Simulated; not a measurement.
# Sr4Mg2Ga6, r2SCAN: a self-consistent calculation at fixed positions

Program: an electronic-structure code (development build), plane waves with its own PAW datasets. The cell is a known structure type with other elements put in, at an estimated volume. It was generated, and needn't be a real material.

## Input

Lengths are in Å, energies in eV and positions fractional. Keys for the starting density, mixing and convergence are left out.

```yaml
crystal:
  lattice:
    - [6.491994, 0.0, 0.0]
    - [-3.245997, 5.622237, 0.0]
    - [0.0, 0.0, 10.334357]
  atoms:
    - { symbol: Sr, position: [0.3333, 0.6667, 0.05962] }
    - { symbol: Sr, position: [0.6666, 0.3333, 0.55962] }
    - { symbol: Sr, position: [0.3333, 0.6667, 0.44038] }
    - { symbol: Sr, position: [0.6667, 0.3334, 0.94038] }
    - { symbol: Mg, position: [0.0, 0.0, 0.0] }
    - { symbol: Mg, position: [0.0, 0.0, 0.5] }
    - { symbol: Ga, position: [0.8336, 0.6672, 0.25] }
    - { symbol: Ga, position: [0.1664, 0.8336, 0.75] }
    - { symbol: Ga, position: [0.3328, 0.1664, 0.25] }
    - { symbol: Ga, position: [0.1664, 0.3328, 0.75] }
    - { symbol: Ga, position: [0.8336, 0.1664, 0.25] }
    - { symbol: Ga, position: [0.6672, 0.8336, 0.75] }
kpoints:
  mp_grid: { grid: [3, 3, 2], shift: [0.0, 0.0, 0.5] }
magnetization:
  spin_polarized: false
scf:
  occupations: { method: cold, width: 0.253 }
  lower_state_search: "off"
hamiltonian:
  pseudopotentials: { kind: paw }
  xc: r2scan
basis:
  ecutwfc: 500
```

## Result

- Free energy: -40816.3424 eV per cell, -3401.3619 eV per atom (its zero depends on the PAW datasets)
- Energy extrapolated to zero smearing: -40816.3637 eV per cell
- Valence electrons: 138
- k-points at the start of the run: 6
- Spin: not polarised

Electrons near each atom are the smooth valence density's integral over a sphere (radii in Å: Sr 1.40, Mg 1.40, Ga 1.40). The spheres may overlap, only waves up to 11 Å⁻¹ are summed, and the values aren't ionic charges.

| Atom | Electrons |
|---|---|
| Sr 1 | 7.99 |
| Sr 2 | 7.99 |
| Sr 3 | 7.99 |
| Sr 4 | 7.99 |
| Mg 5 | 8.73 |
| Mg 6 | 8.73 |
| Ga 7 | 11.70 |
| Ga 8 | 11.70 |
| Ga 9 | 11.70 |
| Ga 10 | 11.70 |
| Ga 11 | 11.70 |
| Ga 12 | 11.70 |

Long-wave Fourier components of the smooth valence density, as its integral over the cell times exp(-iG·r), in electrons:

| h k l | d, Å | Re | Im |
|---|---|---|---|
| 0 1 0 | 5.622 | 14.2 | 0.00 |
| 1 0 0 | 5.622 | 14.2 | 0.00 |
| 1 -1 0 | 5.622 | 14.2 | 0.00 |
| 0 0 2 | 5.167 | -29.5 | 0.00 |
| 0 1 1 | 4.939 | -10.4 | 0.00 |
| 0 1 -1 | 4.939 | 10.4 | 0.00 |
| 1 0 1 | 4.939 | 10.4 | 0.00 |
| 1 0 -1 | 4.939 | -10.4 | 0.00 |
| 1 -1 1 | 4.939 | -10.4 | 0.00 |
| 1 -1 -1 | 4.939 | 10.4 | 0.00 |
| 0 1 2 | 3.804 | -3.15 | 0.00 |
| 0 1 -2 | 3.804 | -3.15 | 0.00 |
| 1 0 2 | 3.804 | -3.15 | 0.00 |
| 1 0 -2 | 3.804 | -3.15 | 0.00 |

This state isn't known to be the ground state.
